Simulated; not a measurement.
# Sr2CrO6B2, PBE: a self-consistent calculation at fixed positions

Program: an electronic-structure code (development build), plane waves with its own PAW datasets. The cell is a known structure type with other elements put in, at an estimated volume. It was generated, and needn't be a real material.

## Input

Lengths are in Å, energies in eV and positions fractional. Keys for the starting density, mixing and convergence are left out.

```yaml
crystal:
  lattice:
    - [0.0, 5.046754, 0.0]
    - [4.425536, -2.523377, 0.0]
    - [2.866823, 0.0, -5.238316]
  atoms:
    - { symbol: Sr, position: [0.2895, 0.579, 0.183] }
    - { symbol: Sr, position: [0.7105, 0.421, 0.817] }
    - { symbol: Cr, position: [0.5, 0.0, 0.5], spin: 3.0 }
    - { symbol: O, position: [0.7427, 0.9546, 0.7681] }
    - { symbol: O, position: [0.7881, 0.0454, 0.2319] }
    - { symbol: O, position: [0.2573, 0.0454, 0.2319] }
    - { symbol: O, position: [0.2119, 0.9546, 0.7681] }
    - { symbol: O, position: [0.2305, 0.461, 0.666] }
    - { symbol: O, position: [0.7695, 0.539, 0.334] }
    - { symbol: B, position: [0.065, 0.13, 0.738] }
    - { symbol: B, position: [0.935, 0.87, 0.262] }
kpoints:
  mp_grid: { grid: [4, 5, 4], shift: [0.5, 0.5, 0.0] }
magnetization:
  spin_polarized: true
scf:
  occupations: { method: fermi_dirac }
hamiltonian:
  pseudopotentials: { kind: paw }
  xc: pbe
total_charge: -2
basis:
  ecutwfc: 420
```

## Result

- Free energy: -14165.8975 eV per cell, -1287.8089 eV per atom (its zero depends on the PAW datasets)
- Energy extrapolated to zero smearing: -14165.8311 eV per cell
- Valence electrons: 78
- k-points at the start of the run: 40
- Spin: collinear
- Total spin moment of the cell: about 3.4 μB

Electrons near each atom are the smooth valence density's integral over a sphere (radii in Å: Sr 1.40, Cr 1.40, O 0.95, B 1.15). The spheres may overlap, only waves up to 11 Å⁻¹ are summed, and the values aren't ionic charges. The spin moments are the program's own, from other spheres that don't overlap.

| Atom | Electrons | Spin moment, μB |
|---|---|---|
| Sr 1 | 8.37 | -0.07 |
| Sr 2 | 8.37 | -0.07 |
| Cr 3 | 14.12 | 2.89 |
| O 4 | 5.97 | 0.01 |
| O 5 | 5.97 | 0.01 |
| O 6 | 5.97 | 0.01 |
| O 7 | 5.97 | 0.01 |
| O 8 | 6.00 | 0.04 |
| O 9 | 6.00 | 0.04 |
| B 10 | 5.83 | 0.01 |
| B 11 | 5.83 | 0.01 |

Long-wave Fourier components of the smooth valence density, as its integral over the cell times exp(-iG·r), in electrons:

| h k l | d, Å | Re | Im |
|---|---|---|---|
| 0 0 1 | 5.238 | -9.41 | 0.00 |
| 0 1 1 | 4.242 | -3.96 | 0.00 |
| 1 0 0 | 4.231 | -7.73 | 0.00 |
| 1 -1 0 | 4.231 | -7.73 | 0.00 |
| 0 1 0 | 3.882 | 12.4 | 0.00 |
| 1 0 1 | 3.816 | 8.13 | 0.00 |
| 1 -1 -1 | 3.816 | 8.13 | 0.00 |
| 1 0 -1 | 2.937 | 7.66 | 0.00 |
| 1 -1 1 | 2.937 | 7.66 | 0.00 |
| 0 1 2 | 2.915 | 0.69 | 0.00 |
| 0 0 2 | 2.619 | -18.5 | 0.00 |
| 0 1 -1 | 2.582 | -7.45 | 0.00 |
| 1 1 1 | 2.547 | 11.7 | 0.00 |
| 1 -2 -1 | 2.547 | 11.7 | 0.00 |

This state isn't known to be the ground state.
